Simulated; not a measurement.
# LiN6B3Eu4, PBE: a self-consistent calculation at fixed positions

Program: an electronic-structure code (development build), plane waves with its own PAW datasets. The cell is disordered. It was generated, and needn't be a real material.

## Input

Lengths are in Å, energies in eV and positions fractional. Keys for the starting density, mixing and convergence are left out.

```yaml
crystal:
  lattice:
    - [5.077075, 0.132355, 0.150848]
    - [0.21355, 7.92659, -0.606162]
    - [1.090253, 1.562506, 5.68781]
  atoms:
    - { symbol: Li, position: [0.987145, 0.75242, 0.567334] }
    - { symbol: "N", position: [0.812819, 0.29239, 0.377416] }
    - { symbol: "N", position: [0.018977, 0.424715, 0.530521] }
    - { symbol: "N", position: [0.897362, 0.209629, 0.677899] }
    - { symbol: "N", position: [0.898214, 0.325507, 0.914788] }
    - { symbol: "N", position: [0.53416, 0.846694, 0.6838] }
    - { symbol: "N", position: [0.578861, 0.115223, 0.419249] }
    - { symbol: B, position: [0.784738, 0.561578, 0.063436] }
    - { symbol: B, position: [0.364617, 0.896407, 0.424096] }
    - { symbol: B, position: [0.18195, 0.116305, 0.471052] }
    - { symbol: Eu, position: [0.282817, 0.622278, 0.040125] }
    - { symbol: Eu, position: [0.822682, 0.931655, 0.11299] }
    - { symbol: Eu, position: [0.540437, 0.559281, 0.508472] }
    - { symbol: Eu, position: [0.37294, 0.17075, 0.841694] }
kpoints:
  mp_grid: { grid: [4, 3, 3], shift: [0.5, 0.5, 0.5] }
magnetization:
  spin_polarized: false
scf:
  occupations: { method: fermi_dirac }
  lower_state_search: "off"
hamiltonian:
  pseudopotentials: { kind: paw }
  xc: pbe
basis:
  ecutwfc: 420
```

## Result

- Free energy: -38000.9572 eV per cell, -2714.3541 eV per atom (its zero depends on the PAW datasets)
- Energy extrapolated to zero smearing: -37999.4079 eV per cell
- Valence electrons: 110
- k-points at the start of the run: 18
- Spin: not polarised

Electrons near each atom are the smooth valence density's integral over a sphere (radii in Å: Li 1.40, N 1.02, B 1.15, Eu 1.40). The spheres may overlap, only waves up to 11 Å⁻¹ are summed, and the values aren't ionic charges.

| Atom | Electrons |
|---|---|
| Li 1 | 2.74 |
| N 2 | 4.39 |
| N 3 | 4.45 |
| N 4 | 4.57 |
| N 5 | 4.39 |
| N 6 | 4.50 |
| N 7 | 4.51 |
| B 8 | 2.34 |
| B 9 | 2.53 |
| B 10 | 2.36 |
| Eu 11 | 14.82 |
| Eu 12 | 14.77 |
| Eu 13 | 14.81 |
| Eu 14 | 14.74 |

Long-wave Fourier components of the smooth valence density, as its integral over the cell times exp(-iG·r), in electrons:

| h k l | d, Å | Re | Im |
|---|---|---|---|
| 0 1 0 | 7.804 | -2.61 | -1.90 |
| 0 0 1 | 5.754 | 1.88 | 4.30 |
| 0 1 1 | 5.107 | 23.0 | 4.97 |
| 1 0 0 | 4.960 | -12.0 | 3.21 |
| 0 1 -1 | 4.268 | -4.10 | 5.13 |
| 1 0 1 | 4.223 | 19.3 | -16.8 |
| 1 1 0 | 4.204 | 5.26 | 2.38 |
| 1 -1 0 | 4.169 | 0.82 | 13.7 |
| 1 1 1 | 3.962 | 8.15 | 9.45 |
| 0 2 0 | 3.902 | 2.49 | -15.6 |
| 0 2 1 | 3.551 | 2.98 | -15.8 |
| 1 -1 1 | 3.508 | 6.67 | 4.52 |
| 1 0 -1 | 3.417 | -1.53 | -2.46 |
| 1 -1 -1 | 3.257 | -8.41 | 5.97 |

This state isn't known to be the ground state.
